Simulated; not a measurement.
# Se4Nb2Na2, r2SCAN: a self-consistent calculation at fixed positions

Program: an electronic-structure code (development build), plane waves with its own PAW datasets. The cell matches entry 1538426 of the Crystallography Open Database, at 0.965 times its volume per atom.

## Input

Lengths are in Å, energies in eV and positions fractional. Keys for the starting density, mixing and convergence are left out.

```yaml
crystal:
  lattice:
    - [3.43483426, 0.0, 0.0]
    - [-1.71741713, 2.97464947, 0.0]
    - [0.0, 0.0, 15.18402279]
  atoms:
    - { symbol: Se, position: [0.3333, 0.6667, 0.141] }
    - { symbol: Se, position: [0.6666, 0.3333, 0.641] }
    - { symbol: Se, position: [0.3333, 0.6667, 0.359] }
    - { symbol: Se, position: [0.6667, 0.3334, 0.859] }
    - { symbol: Nb, position: [0.0, 0.0, 0.25] }
    - { symbol: Nb, position: [0.0, 0.0, 0.75] }
    - { symbol: Na, position: [0.0, 0.0, 0.0] }
    - { symbol: Na, position: [0.0, 0.0, 0.5] }
kpoints:
  mp_grid: { grid: [6, 6, 2], shift: [0.0, 0.0, 0.0] }
magnetization:
  spin_polarized: false
scf:
  occupations: { method: cold, width: 0.0324 }
  lower_state_search: "off"
hamiltonian:
  pseudopotentials: { kind: paw }
  xc: r2scan
basis:
  ecutwfc: 500
```

## Result

- Free energy: -34026.2923 eV per cell, -4253.2865 eV per atom (its zero depends on the PAW datasets)
- Energy extrapolated to zero smearing: -34026.2923 eV per cell
- Valence electrons: 108
- k-points at the start of the run: 26
- Spin: not polarised

Electrons near each atom are the smooth valence density's integral over a sphere (radii in Å: Se 1.40, Nb 1.40, Na 1.40). The spheres may overlap, only waves up to 11 Å⁻¹ are summed, and the values aren't ionic charges.

| Atom | Electrons |
|---|---|
| Se 1 | 15.30 |
| Se 2 | 15.30 |
| Se 3 | 15.30 |
| Se 4 | 15.30 |
| Nb 5 | 11.48 |
| Nb 6 | 11.48 |
| Na 7 | 8.30 |
| Na 8 | 8.30 |

Long-wave Fourier components of the smooth valence density, as the integral over the cell of the density times exp(-iG·r), in electrons:

| h k l | d, Å | Re | Im |
|---|---|---|---|
| 0 0 2 | 7.592 | -18.4 | 0.00 |
| 0 0 4 | 3.796 | -14.7 | 0.00 |
| 1 -1 0 | 2.975 | 4.93 | -0.01 |
| 0 1 0 | 2.975 | 4.94 | 0.00 |
| 1 0 0 | 2.975 | 4.94 | 0.00 |
| 1 -1 1 | 2.919 | 28.7 | 0.01 |
| 1 -1 -1 | 2.919 | -28.7 | -0.01 |
| 0 1 1 | 2.919 | 28.7 | 0.00 |
| 0 1 -1 | 2.919 | -28.7 | 0.01 |
| 1 0 1 | 2.919 | -28.7 | 0.00 |
| 1 0 -1 | 2.919 | 28.7 | 0.01 |
| 1 -1 2 | 2.770 | 4.72 | 0.00 |
| 1 -1 -2 | 2.770 | 4.72 | 0.00 |
| 0 1 2 | 2.770 | 4.71 | -0.01 |

This state isn't known to be the ground state.
